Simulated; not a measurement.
# Hg2Yb2Bi2, r2SCAN +U with spin-orbit coupling: a self-consistent calculation at fixed positions

Program: an electronic-structure code (development build), plane waves with its own PAW datasets. The cell is a known structure type with other elements put in, at an estimated volume. It was generated, and needn't be a real material.

## Input

Lengths are in Å, energies in eV and positions fractional. Keys for the starting density, mixing and convergence are left out.

```yaml
crystal:
  lattice:
    - [4.870512, 0.0, 0.0]
    - [-2.435256, 4.217989, 0.0]
    - [0.0, 0.0, 7.309241]
  atoms:
    - { symbol: Hg, position: [0.3333, 0.6667, 0.25] }
    - { symbol: Hg, position: [0.6666, 0.3333, 0.75] }
    - { symbol: Yb, position: [0.0, 0.0, 0.0] }
    - { symbol: Yb, position: [0.0, 0.0, 0.5] }
    - { symbol: Bi, position: [0.3333, 0.6667, 0.75] }
    - { symbol: Bi, position: [0.6666, 0.3333, 0.25] }
kpoints:
  mp_grid: { grid: [4, 4, 3], shift: [0.0, 0.0, 0.0] }
magnetization:
  noncollinear: true
  spin_orbit: true
scf:
  occupations: { method: fermi_dirac }
hamiltonian:
  pseudopotentials: { kind: paw_fr }
  xc: r2scan
  hubbard:
    projectors: all-electron-ortho-atomic
    sites: [{ species: Yb, l: f, u: 4.75, j: 0.74 }]
basis:
  ecutwfc: 500
```

## Result

- Free energy: -79926.1124 eV per cell, -13321.0187 eV per atom (its zero depends on the PAW datasets)
- Energy extrapolated to zero smearing: -79926.0711 eV per cell
- Valence electrons: 118
- k-points at the start of the run: 14
- Spin: spinor wavefunctions, with every site's spin moment under 0.01 μB

Electrons near each atom are the smooth valence density's integral over a sphere (radii in Å: Hg 1.40, Yb 1.40, Bi 1.40). The spheres may overlap, only waves up to 11 Å⁻¹ are summed, and the values aren't ionic charges.

| Atom | Electrons |
|---|---|
| Hg 1 | 18.78 |
| Hg 2 | 18.78 |
| Yb 3 | 22.08 |
| Yb 4 | 22.08 |
| Bi 5 | 13.09 |
| Bi 6 | 13.09 |

Eigenvalues of the Hubbard occupation matrices (spin and orbital together):

- Yb 3 4f: 0.99 0.99 0.99 0.99 0.99 0.99 0.99 0.99 1.00 1.00 1.00 1.00 1.00 1.00
- Yb 4 4f: 0.99 0.99 0.99 0.99 0.99 0.99 0.99 0.99 1.00 1.00 1.00 1.00 1.00 1.00

Long-wave Fourier components of the smooth valence density, as its integral over the cell times exp(-iG·r), in electrons:

| h k l | d, Å | Re | Im |
|---|---|---|---|
| 0 1 0 | 4.218 | 12.5 | 0.00 |
| 1 0 0 | 4.218 | 12.5 | -0.01 |
| 1 -1 0 | 4.218 | 12.5 | -0.01 |
| 0 0 2 | 3.655 | -11.5 | 0.00 |
| 0 1 1 | 3.653 | 8.37 | 0.00 |
| 0 1 -1 | 3.653 | -8.37 | 0.00 |
| 1 0 1 | 3.653 | -8.36 | 0.00 |
| 1 0 -1 | 3.653 | 8.36 | 0.00 |
| 1 -1 1 | 3.653 | 8.36 | 0.00 |
| 1 -1 -1 | 3.653 | -8.36 | 0.00 |
| 0 1 2 | 2.762 | 50.1 | 0.00 |
| 0 1 -2 | 2.762 | 50.1 | 0.00 |
| 1 0 2 | 2.762 | 50.1 | 0.01 |
| 1 0 -2 | 2.762 | 50.1 | 0.01 |

This state isn't known to be the ground state.
